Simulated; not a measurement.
# Sr2CdO2Br2, PBE: a self-consistent calculation at fixed positions

Program: an electronic-structure code (development build), plane waves with its own PAW datasets. The cell is a known structure type with other elements put in, then strained and with its atoms displaced. It was generated, and needn't be a real material.

## Input

Lengths are in Å, energies in eV and positions fractional. Keys for the starting density, mixing and convergence are left out.

```yaml
crystal:
  lattice:
    - [-0.020102, 3.989975, 0.007392]
    - [3.920323, -0.020102, -0.006806]
    - [1.964722, 1.969067, -8.593768]
  atoms:
    - { symbol: Sr, position: [0.402241, 0.390144, 0.211506], spin: 0.1429 }
    - { symbol: Sr, position: [0.610392, 0.608901, 0.786375], spin: 0.1429 }
    - { symbol: Cd, position: [0.007575, 0.996029, 0.999279], spin: 0.1429 }
    - { symbol: O, position: [0.502826, 0.012597, 0.999137], spin: 0.1429 }
    - { symbol: O, position: [0.016874, 0.502596, 0.994193], spin: 0.1429 }
    - { symbol: Br, position: [0.139975, 0.140761, 0.712249], spin: 0.1429 }
    - { symbol: Br, position: [0.857003, 0.850448, 0.29281], spin: 0.1429 }
kpoints:
  mp_grid: { grid: [5, 5, 2], shift: [0.5, 0.5, 0.5] }
magnetization:
  spin_polarized: true
scf:
  occupations: { method: fermi_dirac, width: 0.0577 }
hamiltonian:
  pseudopotentials: { kind: paw }
  xc: pbe
basis:
  ecutwfc: 420
total_charge: -1.0
```

## Result

- Free energy: -22035.6160 eV per cell, -3147.9451 eV per atom (its zero depends on the PAW datasets)
- Energy extrapolated to zero smearing: -22035.6033 eV per cell
- Valence electrons: 67
- k-points at the start of the run: 25
- Spin: collinear
- Total spin moment of the cell: about 0.6 μB

Electrons near each atom are the smooth valence density's integral over a sphere (radii in Å: Sr 1.40, Cd 1.40, O 0.95, Br 1.40). The spheres may overlap, only waves up to 11 Å⁻¹ are summed, and the values aren't ionic charges. The spin moments are the program's own, from other spheres that don't overlap.

| Atom | Electrons | Spin moment, μB |
|---|---|---|
| Sr 1 | 8.25 | 0.03 |
| Sr 2 | 8.26 | 0.03 |
| Cd 3 | 19.95 | 0.01 |
| O 4 | 5.80 | 0.01 |
| O 5 | 5.82 | 0.01 |
| Br 6 | 6.42 | 0.03 |
| Br 7 | 6.39 | 0.03 |

Long-wave Fourier components of the smooth valence density, as its integral over the cell times exp(-iG·r), in electrons:

| h k l | d, Å | Re | Im |
|---|---|---|---|
| 0 0 1 | 8.594 | 31.6 | 0.41 |
| 0 0 2 | 4.297 | 7.40 | 0.70 |
| 1 0 0 | 3.890 | 11.1 | -0.77 |
| 1 0 1 | 3.883 | 11.1 | -0.67 |
| 0 1 1 | 3.825 | 10.9 | -0.05 |
| 0 1 0 | 3.819 | 11.2 | 0.16 |
| 1 0 -1 | 3.280 | 12.2 | -1.66 |
| 1 0 2 | 3.268 | 12.4 | -0.66 |
| 0 1 2 | 3.240 | 12.1 | -0.05 |
| 0 1 -1 | 3.230 | 12.5 | -0.13 |
| 0 0 3 | 2.865 | 19.7 | 0.43 |
| 1 -1 0 | 2.811 | 17.7 | -1.26 |
| 1 1 1 | 2.782 | 17.5 | 0.40 |
| 1 -1 -1 | 2.675 | 5.11 | -0.77 |

This state isn't known to be the ground state.
